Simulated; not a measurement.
# Pt6F4, a composed functional: a self-consistent calculation at fixed positions

Program: an electronic-structure code (development build), plane waves with its own PAW datasets. The cell is a known structure type with other elements put in, at an estimated volume. It was generated, and needn't be a real material.

## Input

Lengths are in Å, energies in eV and positions fractional. Keys for the starting density, mixing and convergence are left out.

```yaml
crystal:
  lattice:
    - [0.0, 0.0, 3.996081]
    - [0.0, -5.476652, 1.998041]
    - [6.677663, 0.0, -1.998041]
  atoms:
    - { symbol: Pt, position: [0.8107, 0.0, 0.0] }
    - { symbol: Pt, position: [0.5607, 0.5, 0.5] }
    - { symbol: Pt, position: [0.9391, 0.5332, 0.165] }
    - { symbol: Pt, position: [0.3073, 0.4668, 0.835] }
    - { symbol: Pt, position: [0.5241, 0.0332, 0.335] }
    - { symbol: Pt, position: [0.2223, 0.9668, 0.665] }
    - { symbol: F, position: [0.5871, 0.7342, 0.9084] }
    - { symbol: F, position: [0.4129, 0.2658, 0.0916] }
    - { symbol: F, position: [0.4287, 0.2342, 0.5916] }
    - { symbol: F, position: [0.0713, 0.7658, 0.4084] }
kpoints:
  mp_grid: { grid: [5, 4, 3], shift: [0.5, 0.5, 0.5] }
magnetization:
  spin_polarized: false
scf:
  occupations: { method: fermi_dirac, width: 0.0648 }
  lower_state_search: "off"
hamiltonian:
  pseudopotentials: { kind: paw }
  xc: { exchange: r2scan, correlation: pbe }
basis:
  ecutwfc: 500
```

## Result

- Free energy: -78427.6681 eV per cell, -7842.7668 eV per atom (its zero depends on the PAW datasets)
- Energy extrapolated to zero smearing: -78427.5886 eV per cell
- Valence electrons: 136
- k-points at the start of the run: 30
- Spin: not polarised

Electrons near each atom are the smooth valence density's integral over a sphere (radii in Å: Pt 1.40, F 0.96). The spheres may overlap, only waves up to 11 Å⁻¹ are summed, and the values aren't ionic charges.

| Atom | Electrons |
|---|---|
| Pt 1 | 16.94 |
| Pt 2 | 16.94 |
| Pt 3 | 16.87 |
| Pt 4 | 16.87 |
| Pt 5 | 16.87 |
| Pt 6 | 16.87 |
| F 7 | 6.83 |
| F 8 | 6.83 |
| F 9 | 6.83 |
| F 10 | 6.83 |

Long-wave Fourier components of the smooth valence density, as its integral over the cell times exp(-iG·r), in electrons:

| h k l | d, Å | Re | Im |
|---|---|---|---|
| 0 1 -1 | 4.235 | -1.93 | 0.00 |
| 0 1 1 | 4.235 | -1.93 | 0.00 |
| 1 1 0 | 3.614 | -6.14 | 19.7 |
| 1 0 0 | 3.614 | -19.7 | -6.15 |
| 1 1 -1 | 3.614 | -19.7 | -6.15 |
| 1 0 -1 | 3.614 | -6.15 | 19.7 |
| 0 0 2 | 3.339 | 9.73 | 0.00 |
| 1 0 1 | 2.870 | 32.3 | 4.81 |
| 1 0 -2 | 2.870 | -4.81 | 32.3 |
| 1 1 1 | 2.870 | -4.81 | 32.3 |
| 1 1 -2 | 2.870 | 32.3 | 4.81 |
| 0 1 2 | 2.851 | -11.2 | 0.00 |
| 0 1 -2 | 2.851 | 11.2 | 0.00 |
| 0 2 0 | 2.738 | 36.3 | 0.00 |

This state isn't known to be the ground state.
